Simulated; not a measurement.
# Ga8P7C, r2SCAN: a self-consistent calculation at fixed positions

Program: an electronic-structure code (development build), plane waves with its own PAW datasets. The cell is a crystal's, with a point defect. It was generated, and needn't be a real material.

## Input

Lengths are in Å, energies in eV and positions fractional. Keys for the starting density, mixing and convergence are left out.

```yaml
crystal:
  lattice:
    - [0.0, 5.51338379, 5.51338379]
    - [5.51338379, 0.0, 5.51338379]
    - [5.51338379, 5.51338379, 0.0]
  atoms:
    - { symbol: Ga, position: [0.0, 0.0, 0.0] }
    - { symbol: Ga, position: [0.0, 0.0, 0.5] }
    - { symbol: Ga, position: [0.0, 0.5, 0.0] }
    - { symbol: Ga, position: [0.0, 0.5, 0.5] }
    - { symbol: Ga, position: [0.5, 0.0, 0.0] }
    - { symbol: Ga, position: [0.5, 0.0, 0.5] }
    - { symbol: Ga, position: [0.5, 0.5, 0.0] }
    - { symbol: Ga, position: [0.5, 0.5, 0.5] }
    - { symbol: P, position: [0.125, 0.125, 0.125] }
    - { symbol: P, position: [0.125, 0.125, 0.625] }
    - { symbol: P, position: [0.125, 0.625, 0.125] }
    - { symbol: P, position: [0.125, 0.625, 0.625] }
    - { symbol: P, position: [0.625, 0.125, 0.125] }
    - { symbol: P, position: [0.625, 0.125, 0.625] }
    - { symbol: P, position: [0.625, 0.625, 0.125] }
    - { symbol: C, position: [0.625, 0.625, 0.625], spin: 1.0 }
kpoints:
  mp_grid: { grid: [3, 3, 3], shift: [0.0, 0.0, 0.0] }
magnetization:
  spin_polarized: true
scf:
  occupations: { method: fermi_dirac, width: 0.0421 }
hamiltonian:
  pseudopotentials: { kind: paw }
  xc: r2scan
basis:
  ecutwfc: 500
```

## Result

- Free energy: -35891.2207 eV per cell, -2243.2013 eV per atom (its zero depends on the PAW datasets)
- Energy extrapolated to zero smearing: -35891.2107 eV per cell
- Valence electrons: 143
- k-points at the start of the run: 4
- Spin: collinear
- Total spin moment of the cell: about 0.8 μB

Electrons near each atom are the smooth valence density's integral over a sphere (radii in Å: Ga 1.40, P 1.39, C 1.06). The spheres may overlap, only waves up to 11 Å⁻¹ are summed, and the values aren't ionic charges. The spin moments are the program's own, from other spheres that don't overlap.

| Atom | Electrons | Spin moment, μB |
|---|---|---|
| Ga 1 | 12.22 | 0.00 |
| Ga 2 | 12.22 | 0.00 |
| Ga 3 | 12.22 | 0.00 |
| Ga 4 | 12.08 | 0.00 |
| Ga 5 | 12.22 | 0.00 |
| Ga 6 | 12.08 | 0.00 |
| Ga 7 | 12.08 | 0.00 |
| Ga 8 | 12.08 | 0.00 |
| P 9 | 4.62 | 0.00 |
| P 10 | 4.61 | 0.03 |
| P 11 | 4.61 | 0.03 |
| P 12 | 4.61 | 0.03 |
| P 13 | 4.61 | 0.03 |
| P 14 | 4.61 | 0.03 |
| P 15 | 4.61 | 0.03 |
| C 16 | 3.28 | 0.43 |

Long-wave Fourier components of the smooth valence density, as its integral over the cell times exp(-iG·r), in electrons:

| h k l | d, Å | Re | Im |
|---|---|---|---|
| 0 0 1 | 6.366 | 0.26 | -0.25 |
| 0 1 0 | 6.366 | 0.26 | -0.25 |
| 1 0 0 | 6.366 | 0.26 | -0.25 |
| 1 1 1 | 6.366 | -0.26 | -0.25 |
| 0 1 1 | 5.513 | 0.00 | 0.21 |
| 1 0 1 | 5.513 | 0.00 | 0.21 |
| 1 1 0 | 5.513 | 0.00 | 0.21 |
| 0 1 -1 | 3.899 | 0.19 | 0.00 |
| 1 0 -1 | 3.899 | 0.19 | 0.00 |
| 1 1 2 | 3.899 | -0.19 | 0.00 |
| 1 2 1 | 3.899 | -0.19 | 0.00 |
| 1 -1 0 | 3.899 | 0.19 | 0.00 |
| 2 1 1 | 3.899 | -0.19 | 0.00 |
| 0 1 2 | 3.325 | 0.30 | 0.25 |

This state isn't known to be the ground state.
